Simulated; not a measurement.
# H8Cd2Zn4, r2SCAN: a self-consistent calculation at fixed positions

Program: an electronic-structure code (development build), plane waves with its own PAW datasets. The cell is a known structure type with other elements put in, then strained and with its atoms displaced. It was generated, and needn't be a real material.

## Input

Lengths are in Å, energies in eV and positions fractional. Keys for the starting density, mixing and convergence are left out.

```yaml
crystal:
  lattice:
    - [3.599446, 4.328293, -0.119162]
    - [3.705157, -4.416335, -0.033617]
    - [0.105199, 0.049058, -5.194796]
  atoms:
    - { symbol: H, position: [0.29473, 0.720099, 0.52143] }
    - { symbol: H, position: [0.719278, 0.278158, 0.021436] }
    - { symbol: H, position: [0.723853, 0.27877, 0.489902] }
    - { symbol: H, position: [0.271669, 0.735201, 0.981614] }
    - { symbol: Cd, position: [0.13678, 0.857647, 0.750684] }
    - { symbol: Cd, position: [0.862486, 0.135355, 0.248798] }
    - { symbol: H, position: [0.8787, 0.663703, 0.749053] }
    - { symbol: H, position: [0.131061, 0.349267, 0.254] }
    - { symbol: H, position: [0.643381, 0.887004, 0.241348] }
    - { symbol: H, position: [0.347776, 0.125389, 0.75274] }
    - { symbol: Zn, position: [0.662297, 0.929808, 0.754837] }
    - { symbol: Zn, position: [0.35438, 0.056642, 0.234828] }
    - { symbol: Zn, position: [0.927437, 0.658175, 0.25098] }
    - { symbol: Zn, position: [0.066379, 0.367233, 0.737198] }
kpoints:
  mp_grid: { grid: [3, 3, 4], shift: [0.0, 0.5, 0.0] }
magnetization:
  spin_polarized: false
scf:
  occupations: { method: fermi_dirac }
  lower_state_search: "off"
hamiltonian:
  pseudopotentials: { kind: paw }
  xc: r2scan
basis:
  ecutwfc: 500
```

## Result

- Free energy: -29955.8225 eV per cell, -2139.7016 eV per atom (its zero depends on the PAW datasets)
- Energy extrapolated to zero smearing: -29955.7674 eV per cell
- Valence electrons: 96
- k-points at the start of the run: 19
- Spin: not polarised

Electrons near each atom are the smooth valence density's integral over a sphere (radii in Å: H 0.66, Cd 1.40, Zn 1.40). The spheres may overlap, only waves up to 11 Å⁻¹ are summed, and the values aren't ionic charges.

| Atom | Electrons |
|---|---|
| H 1 | 0.62 |
| H 2 | 0.63 |
| H 3 | 0.62 |
| H 4 | 0.65 |
| Cd 5 | 19.29 |
| Cd 6 | 19.21 |
| H 7 | 0.65 |
| H 8 | 0.61 |
| H 9 | 0.64 |
| H 10 | 0.61 |
| Zn 11 | 10.97 |
| Zn 12 | 10.99 |
| Zn 13 | 10.98 |
| Zn 14 | 10.97 |

Long-wave Fourier components of the smooth valence density, as its integral over the cell times exp(-iG·r), in electrons:

| h k l | d, Å | Re | Im |
|---|---|---|---|
| 0 1 0 | 5.672 | 28.9 | 2.35 |
| 1 0 0 | 5.535 | 29.4 | 0.99 |
| 0 0 1 | 5.191 | 0.62 | 0.03 |
| 1 -1 0 | 4.371 | -16.2 | 0.06 |
| 1 0 1 | 3.873 | 15.1 | 0.87 |
| 0 1 1 | 3.866 | -14.7 | -1.64 |
| 0 1 -1 | 3.793 | 18.3 | 2.28 |
| 1 0 -1 | 3.706 | -17.3 | -1.15 |
| 1 1 0 | 3.649 | -1.68 | 1.91 |
| 1 -1 1 | 3.377 | -3.50 | -1.85 |
| 1 -1 -1 | 3.311 | 3.27 | -0.71 |
| 1 1 1 | 3.045 | -1.77 | -0.32 |
| 1 1 -1 | 2.929 | 1.53 | 0.36 |
| 0 2 0 | 2.836 | -0.15 | 1.60 |

This state isn't known to be the ground state.
